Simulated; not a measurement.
# Ga2F6, PBE: a self-consistent calculation at fixed positions

Program: an electronic-structure code (development build), plane waves with its own PAW datasets. The cell is a crystal's, with a point defect. It was generated, and needn't be a real material.

## Input

Lengths are in Å, energies in eV and positions fractional. Keys for the starting density, mixing and convergence are left out.

```yaml
crystal:
  lattice:
    - [5.126632, 0.094812, 0.033819]
    - [-2.481207, 4.350594, 0.101128]
    - [-2.506729, 1.536345, 4.352775]
  atoms:
    - { symbol: Ga, position: [0.015085, 0.967331, 0.03299] }
    - { symbol: F, position: [0.514158, 0.512714, 0.523774] }
    - { symbol: F, position: [0.142903, 0.677485, 0.213222] }
    - { symbol: F, position: [0.342377, 0.248843, 0.248757] }
    - { symbol: F, position: [0.734311, 0.879415, 0.219434] }
    - { symbol: F, position: [0.841269, 0.364427, 0.716731] }
    - { symbol: F, position: [0.617806, 0.742104, 0.756941] }
    - { symbol: Ga, position: [0.234299, 0.121286, 0.754711] }
kpoints:
  mp_grid: { grid: [4, 5, 4], shift: [0.0, 0.0, 0.5] }
magnetization:
  spin_polarized: false
scf:
  occupations: { method: fermi_dirac }
  lower_state_search: "off"
hamiltonian:
  pseudopotentials: { kind: paw }
  xc: pbe
basis:
  ecutwfc: 420
```

## Result

- Free energy: -12404.6542 eV per cell, -1550.5818 eV per atom (its zero depends on the PAW datasets)
- Energy extrapolated to zero smearing: -12404.5574 eV per cell
- Valence electrons: 68
- k-points at the start of the run: 40
- Spin: not polarised

Electrons near each atom are the smooth valence density's integral over a sphere (radii in Å: Ga 1.40, F 0.96). The spheres may overlap, only waves up to 11 Å⁻¹ are summed, and the values aren't ionic charges.

| Atom | Electrons |
|---|---|
| Ga 1 | 14.74 |
| F 2 | 6.54 |
| F 3 | 6.91 |
| F 4 | 6.65 |
| F 5 | 6.67 |
| F 6 | 6.58 |
| F 7 | 6.60 |
| Ga 8 | 12.14 |

Long-wave Fourier components of the smooth valence density, as its integral over the cell times exp(-iG·r), in electrons:

| h k l | d, Å | Re | Im |
|---|---|---|---|
| 0 0 1 | 4.325 | 6.26 | 2.94 |
| 1 0 0 | 4.300 | 3.99 | -5.19 |
| 1 -1 -1 | 4.151 | 2.20 | -4.28 |
| 0 1 0 | 4.093 | 8.91 | 0.59 |
| 0 1 1 | 3.731 | 25.3 | 2.85 |
| 1 0 -1 | 3.633 | 18.3 | 0.13 |
| 1 -1 0 | 3.590 | 23.5 | -5.76 |
| 1 0 1 | 2.680 | 10.6 | -4.65 |
| 1 -1 -2 | 2.623 | 4.14 | 1.09 |
| 1 1 0 | 2.583 | 0.39 | -4.54 |
| 2 -1 -1 | 2.562 | -3.88 | -0.36 |
| 0 1 -1 | 2.545 | 6.22 | 4.91 |
| 1 -2 -1 | 2.503 | -2.32 | -6.07 |
| 0 1 2 | 2.289 | 0.95 | 3.26 |

This state isn't known to be the ground state.
